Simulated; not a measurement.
# PbCrO3, PBE with spin-orbit coupling: a self-consistent calculation at fixed positions

Program: an electronic-structure code (development build), plane waves with its own PAW datasets. The cell is a known structure type with other elements put in, at an estimated volume. It was generated, and needn't be a real material.

## Input

Lengths are in Å, energies in eV and positions fractional. Keys for the starting density, mixing and convergence are left out.

```yaml
crystal:
  lattice:
    - [3.8698106, 0.0, 0.0]
    - [0.0, 3.8698106, 0.0]
    - [0.0, 0.0, 3.96460616]
  atoms:
    - { symbol: Pb, position: [0.0, 0.0, 0.0] }
    - { symbol: Cr, position: [0.5, 0.5, 0.525], spin: 3, spin_axis: [1.0, 0.0, 0.0] }
    - { symbol: O, position: [0.5, 0.5, 0.072] }
    - { symbol: O, position: [0.5, 0.0, 0.572] }
    - { symbol: O, position: [0.0, 0.5, 0.572] }
kpoints:
  mp_grid: { grid: [5, 5, 5], shift: [0.0, 0.0, 0.0] }
magnetization:
  noncollinear: true
  spin_orbit: true
scf:
  occupations: { method: fermi_dirac }
hamiltonian:
  pseudopotentials: { kind: paw_fr }
  xc: pbe
basis:
  ecutwfc: 420
```

## Result

- Free energy: -17025.1265 eV per cell, -3405.0253 eV per atom (its zero depends on the PAW datasets)
- Energy extrapolated to zero smearing: -17025.0827 eV per cell
- Valence electrons: 46
- k-points at the start of the run: 45
- Spin: spinor wavefunctions
- Total spin moment of the cell: about (2.0, 0.0, 0.0) μB

Electrons near each atom are the smooth valence density's integral over a sphere (radii in Å: Pb 1.40, Cr 1.40, O 0.95). The spheres may overlap, only waves up to 11 Å⁻¹ are summed, and the values aren't ionic charges. The spin moments are the program's own, under a smooth weight round each atom that overlaps its neighbours', so an atom can show some of a neighbour's spin and they needn't add up to the total.

| Atom | Electrons | Spin moment (x, y, z), μB |
|---|---|---|
| Pb 1 | 11.83 | 0.00, 0.00, 0.00 |
| Cr 2 | 14.43 | 1.82, 0.00, 0.00 |
| O 3 | 5.66 | 0.18, 0.00, 0.00 |
| O 4 | 5.67 | 0.18, 0.00, 0.00 |
| O 5 | 5.67 | 0.18, 0.00, 0.00 |

Long-wave Fourier components of the smooth valence density, as the integral over the cell of the density times exp(-iG·r), in electrons:

| h k l | d, Å | Re | Im |
|---|---|---|---|
| 0 0 1 | 3.965 | -5.79 | 3.86 |
| 0 1 0 | 3.870 | -6.40 | 0.00 |
| 1 0 0 | 3.870 | -6.40 | 0.00 |
| 0 1 1 | 2.769 | 11.7 | 0.49 |
| 0 1 -1 | 2.769 | 11.7 | -0.49 |
| 1 0 1 | 2.769 | 11.7 | 0.49 |
| 1 0 -1 | 2.769 | 11.7 | -0.49 |
| 1 1 0 | 2.736 | 11.2 | 0.00 |
| 1 -1 0 | 2.736 | 11.2 | 0.00 |
| 1 1 1 | 2.252 | 7.34 | -3.48 |
| 1 1 -1 | 2.252 | 7.34 | 3.48 |
| 1 -1 1 | 2.252 | 7.34 | -3.48 |
| 1 -1 -1 | 2.252 | 7.34 | 3.48 |
| 0 0 2 | 1.982 | 15.9 | -9.06 |

This state isn't known to be the ground state.
